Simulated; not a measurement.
# O2Sb4Ba4Mn4, r2SCAN: a self-consistent calculation at fixed positions

Program: an electronic-structure code (development build), plane waves with its own PAW datasets. The cell is disordered. It was generated, and needn't be a real material.

## Input

Lengths are in Å, energies in eV and positions fractional. Keys for the starting density, mixing and convergence are left out.

```yaml
crystal:
  lattice:
    - [6.244442, -0.748713, 0.698505]
    - [-0.737335, 8.660553, 0.185615]
    - [-2.202284, -0.927461, 7.440525]
  atoms:
    - { symbol: O, position: [0.730446, 0.881409, 0.990411] }
    - { symbol: O, position: [0.403702, 0.50726, 0.47405] }
    - { symbol: Sb, position: [0.383984, 0.913223, 0.839361] }
    - { symbol: Sb, position: [0.922999, 0.52229, 0.470239] }
    - { symbol: Sb, position: [0.554696, 0.642434, 0.759457] }
    - { symbol: Sb, position: [0.122311, 0.387636, 0.760281] }
    - { symbol: Ba, position: [0.604131, 0.751445, 0.289926] }
    - { symbol: Ba, position: [0.028918, 0.667669, 0.024403] }
    - { symbol: Ba, position: [0.44257, 0.201764, 0.569965] }
    - { symbol: Ba, position: [0.907898, 0.002334, 0.70531] }
    - { symbol: Mn, position: [0.853089, 0.276134, 0.009158] }
    - { symbol: Mn, position: [0.055766, 0.042939, 0.172984] }
    - { symbol: Mn, position: [0.168484, 0.831056, 0.436536] }
    - { symbol: Mn, position: [0.519362, 0.100653, 0.169606] }
kpoints:
  mp_grid: { grid: [3, 2, 3], shift: [0.0, 0.5, 0.0] }
magnetization:
  spin_polarized: false
scf:
  occupations: { method: methfessel_paxton, width: 0.0142 }
  lower_state_search: "off"
hamiltonian:
  pseudopotentials: { kind: paw }
  xc: r2scan
basis:
  ecutwfc: 500
```

## Result

- Free energy: -66592.4396 eV per cell, -4756.6028 eV per atom (its zero depends on the PAW datasets)
- Energy extrapolated to zero smearing: -66592.4396 eV per cell
- Valence electrons: 172
- k-points at the start of the run: 9
- Spin: not polarised

Electrons near each atom are the smooth valence density's integral over a sphere (radii in Å: O 0.95, Sb 1.40, Ba 1.40, Mn 1.40). The spheres may overlap, only waves up to 11 Å⁻¹ are summed, and the values aren't ionic charges.

| Atom | Electrons |
|---|---|
| O 1 | 5.53 |
| O 2 | 5.45 |
| Sb 3 | 13.12 |
| Sb 4 | 12.96 |
| Sb 5 | 12.98 |
| Sb 6 | 13.15 |
| Ba 7 | 7.38 |
| Ba 8 | 7.42 |
| Ba 9 | 7.38 |
| Ba 10 | 7.42 |
| Mn 11 | 13.93 |
| Mn 12 | 13.89 |
| Mn 13 | 14.05 |
| Mn 14 | 13.91 |

Long-wave Fourier components of the smooth valence density, as its integral over the cell times exp(-iG·r), in electrons:

| h k l | d, Å | Re | Im |
|---|---|---|---|
| 0 1 0 | 8.469 | 14.1 | 8.88 |
| 0 0 1 | 7.669 | 6.35 | 6.64 |
| 1 0 0 | 6.102 | 8.48 | -4.48 |
| 0 1 -1 | 6.021 | 25.1 | 6.51 |
| 1 -1 0 | 5.546 | -16.4 | 1.68 |
| 0 1 1 | 5.399 | 19.4 | -33.8 |
| 1 0 -1 | 5.252 | -4.90 | 24.4 |
| 1 -1 -1 | 4.700 | 15.4 | 15.1 |
| 1 1 0 | 4.513 | -3.62 | -17.9 |
| 1 0 1 | 4.409 | 6.30 | 9.15 |
| 1 -1 1 | 4.314 | -31.3 | 22.3 |
| 1 1 -1 | 4.259 | -13.1 | 0.45 |
| 0 2 0 | 4.234 | 9.82 | 0.53 |
| 1 -2 0 | 3.891 | -6.69 | -26.5 |

This state isn't known to be the ground state.
